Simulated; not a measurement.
# NSnCa3H, a composed functional: a self-consistent calculation at fixed positions

Program: an electronic-structure code (development build), plane waves with its own PAW datasets. The cell is a crystal's, with a point defect. It was generated, and needn't be a real material.

## Input

Lengths are in Å, energies in eV and positions fractional. Keys for the starting density, mixing and convergence are left out.

```yaml
crystal:
  lattice:
    - [5.04645, 0.011433, -0.001473]
    - [0.011433, 5.007083, 0.085674]
    - [-0.001473, 0.085674, 4.964896]
  atoms:
    - { symbol: "N", position: [0.001619, 0.000976, 0.00322] }
    - { symbol: Sn, position: [0.496455, 0.498137, 0.502814] }
    - { symbol: Ca, position: [0.001641, 0.501198, 0.492276] }
    - { symbol: Ca, position: [0.493811, 0.99943, 0.491392] }
    - { symbol: Ca, position: [0.502082, 0.4946, 0.005342] }
    - { symbol: H, position: [0.988369, 0.014165, 0.695419] }
kpoints:
  mp_grid: { grid: [4, 4, 4], shift: [0.0, 0.5, 0.0] }
magnetization:
  spin_polarized: false
scf:
  occupations: { method: fermi_dirac, width: 0.0317 }
  lower_state_search: "off"
hamiltonian:
  pseudopotentials: { kind: paw }
  xc: { exchange: r2scan, correlation: pbe }
total_charge: 1
basis:
  ecutwfc: 500
```

## Result

- Free energy: -11904.2233 eV per cell, -1984.0372 eV per atom (its zero depends on the PAW datasets)
- Energy extrapolated to zero smearing: -11904.2192 eV per cell
- Valence electrons: 49
- k-points at the start of the run: 32
- Spin: not polarised

Electrons near each atom are the smooth valence density's integral over a sphere (radii in Å: N 1.02, Sn 1.40, Ca 1.40, H 0.66). The spheres may overlap, only waves up to 11 Å⁻¹ are summed, and the values aren't ionic charges.

| Atom | Electrons |
|---|---|
| N 1 | 4.29 |
| Sn 2 | 13.11 |
| Ca 3 | 8.65 |
| Ca 4 | 8.67 |
| Ca 5 | 8.70 |
| H 6 | 0.56 |

Long-wave Fourier components of the smooth valence density, as its integral over the cell times exp(-iG·r), in electrons:

| h k l | d, Å | Re | Im |
|---|---|---|---|
| 1 0 0 | 5.046 | -13.9 | -0.52 |
| 0 1 0 | 5.005 | -13.9 | -0.42 |
| 0 0 1 | 4.963 | -14.8 | -0.11 |
| 0 1 1 | 3.586 | 7.04 | 0.47 |
| 1 1 0 | 3.562 | 7.80 | 0.23 |
| 1 -1 0 | 3.546 | 7.76 | -0.29 |
| 1 0 -1 | 3.540 | 6.96 | -0.16 |
| 1 0 1 | 3.537 | 6.86 | 1.25 |
| 0 1 -1 | 3.465 | 6.76 | -0.79 |
| 1 1 1 | 2.927 | 11.6 | 0.96 |
| 1 -1 -1 | 2.919 | 11.6 | -1.24 |
| 1 1 -1 | 2.861 | 11.3 | -1.08 |
| 1 -1 1 | 2.852 | 11.2 | 0.79 |
| 2 0 0 | 2.523 | 24.2 | 0.50 |

This state isn't known to be the ground state.
